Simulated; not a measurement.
# HfCs2Cl6, HSE06: a self-consistent calculation at fixed positions

Program: an electronic-structure code (development build), plane waves with its own PAW datasets. The cell is a known structure type with other elements put in, at an estimated volume. It was generated, and needn't be a real material.

## Input

Lengths are in Å, energies in eV and positions fractional. Keys for the starting density, mixing and convergence are left out.

```yaml
crystal:
  lattice:
    - [0.0, 5.309153, 5.309153]
    - [5.309153, 0.0, 5.309153]
    - [5.309153, 5.309153, 0.0]
  atoms:
    - { symbol: Hf, position: [0.0, 0.0, 0.0] }
    - { symbol: Cs, position: [0.25, 0.25, 0.25] }
    - { symbol: Cs, position: [0.75, 0.75, 0.75] }
    - { symbol: Cl, position: [0.765, 0.235, 0.235] }
    - { symbol: Cl, position: [0.235, 0.765, 0.235] }
    - { symbol: Cl, position: [0.235, 0.765, 0.765] }
    - { symbol: Cl, position: [0.765, 0.235, 0.765] }
    - { symbol: Cl, position: [0.235, 0.235, 0.765] }
    - { symbol: Cl, position: [0.765, 0.765, 0.235] }
kpoints:
  mp_grid: { grid: [2, 2, 2], shift: [0, 0, 0] }
magnetization:
  spin_polarized: false
scf:
  occupations: { method: cold, width: 0.0474 }
hamiltonian:
  pseudopotentials: { kind: paw }
  xc: hse06
basis:
  ecutwfc: 420
```

## Result

The hybrid ran on the mesh above. Its free energy and density were then corrected to a 3×3×3 mesh, by adding the change that a PBE run showed between the two meshes.

- Free energy: -33573.0085 eV per cell, -3730.3343 eV per atom (its zero depends on the PAW datasets)
- Valence electrons: 86
- k-points at the start of the run: 3
- Spin: not polarised

Electrons near each atom are the smooth valence density's integral over a sphere (radii in Å: Hf 1.40, Cs 1.40, Cl 1.28). The spheres may overlap, only waves up to 11 Å⁻¹ are summed, and the values aren't ionic charges.

| Atom | Electrons |
|---|---|
| Hf 1 | 23.76 |
| Cs 2 | 6.68 |
| Cs 3 | 6.68 |
| Cl 4 | 6.26 |
| Cl 5 | 6.26 |
| Cl 6 | 6.26 |
| Cl 7 | 6.26 |
| Cl 8 | 6.26 |
| Cl 9 | 6.26 |

Long-wave Fourier components of the smooth valence density, as its integral over the cell times exp(-iG·r), in electrons:

| h k l | d, Å | Re | Im |
|---|---|---|---|
| 0 0 1 | 6.130 | 26.3 | 0.00 |
| 0 1 0 | 6.130 | 26.3 | 0.00 |
| 1 0 0 | 6.130 | 26.3 | 0.00 |
| 1 1 1 | 6.130 | 26.3 | 0.00 |
| 0 1 1 | 5.309 | 21.6 | 0.00 |
| 1 0 1 | 5.309 | 21.6 | 0.00 |
| 1 1 0 | 5.309 | 21.6 | 0.00 |
| 0 1 -1 | 3.754 | 19.2 | 0.00 |
| 1 0 -1 | 3.754 | 19.2 | 0.00 |
| 1 1 2 | 3.754 | 19.2 | 0.00 |
| 1 -1 0 | 3.754 | 19.2 | 0.00 |
| 1 2 1 | 3.754 | 19.2 | 0.00 |
| 2 1 1 | 3.754 | 19.2 | 0.00 |
| 0 1 2 | 3.201 | 17.2 | 0.00 |

This state isn't known to be the ground state.
